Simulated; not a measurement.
# Fe2Cl2O2, LDA +U: a self-consistent calculation at fixed positions

Program: an electronic-structure code (development build), plane waves with its own PAW datasets. The cell is strained, with displaced atoms. It was generated, and needn't be a real material.

## Input

Lengths are in Å, energies in eV and positions fractional. Keys for the starting density, mixing and convergence are left out.

```yaml
crystal:
  lattice:
    - [3.733707, -0.036169, 0.082205]
    - [-0.075754, 7.862596, -0.033496]
    - [0.07181, -0.01397, 3.280558]
  atoms:
    - { symbol: Fe, position: [0.241498, 0.122129, 0.724825] }
    - { symbol: Fe, position: [0.742062, 0.890997, 0.249902] }
    - { symbol: Cl, position: [0.254122, 0.336102, 0.258285] }
    - { symbol: Cl, position: [0.754661, 0.673699, 0.772018] }
    - { symbol: O, position: [0.233146, 0.950361, 0.248701] }
    - { symbol: O, position: [0.740475, 0.041864, 0.762271] }
kpoints:
  mp_grid: { grid: [5, 3, 6], shift: [0.5, 0.0, 0.5] }
magnetization:
  spin_polarized: true
scf:
  occupations: { method: fermi_dirac, width: 0.0559 }
hamiltonian:
  pseudopotentials: { kind: paw }
  xc: lda
  hubbard:
    projectors: all-electron-ortho-atomic
    sites: [{ species: Fe, l: d, u_eff: 5.5 }]
    double_counting: amf
basis:
  ecutwfc: 420
```

## Result

- Free energy: -12043.9902 eV per cell, -2007.3317 eV per atom (its zero depends on the PAW datasets)
- Energy extrapolated to zero smearing: -12043.9902 eV per cell
- Valence electrons: 58
- k-points at the start of the run: 45
- Spin: collinear
- Total spin moment of the cell: about 0.0 μB

Electrons near each atom are the smooth valence density's integral over a sphere (radii in Å: Fe 1.40, Cl 1.28, O 0.95). The spheres may overlap, only waves up to 11 Å⁻¹ are summed, and the values aren't ionic charges. The spin moments are the program's own, from other spheres that don't overlap.

| Atom | Electrons | Spin moment, μB |
|---|---|---|
| Fe 1 | 15.78 | -0.69 |
| Fe 2 | 16.07 | 0.72 |
| Cl 3 | 6.17 | -0.06 |
| Cl 4 | 6.17 | 0.05 |
| O 5 | 5.66 | 0.00 |
| O 6 | 5.67 | -0.04 |

Long-wave Fourier components of the smooth valence density, as its integral over the cell times exp(-iG·r), in electrons:

| h k l | d, Å | Re | Im |
|---|---|---|---|
| 0 1 0 | 7.861 | 27.2 | -0.43 |
| 0 2 0 | 3.931 | 6.54 | 0.45 |
| 1 0 0 | 3.731 | 0.30 | 0.03 |
| 1 -1 0 | 3.395 | 20.4 | 1.34 |
| 1 1 0 | 3.346 | -19.8 | 0.55 |
| 0 0 1 | 3.278 | -1.11 | -0.19 |
| 0 1 -1 | 3.034 | -12.2 | 2.23 |
| 0 1 1 | 3.017 | 10.1 | 1.28 |
| 1 -2 0 | 2.732 | 11.6 | 2.51 |
| 1 2 0 | 2.680 | -11.5 | 0.84 |
| 0 3 0 | 2.620 | -0.96 | 1.33 |
| 0 2 -1 | 2.527 | -28.3 | 2.75 |
| 1 0 1 | 2.518 | 7.12 | 2.91 |
| 0 2 1 | 2.508 | 28.3 | -0.66 |

This state isn't known to be the ground state.
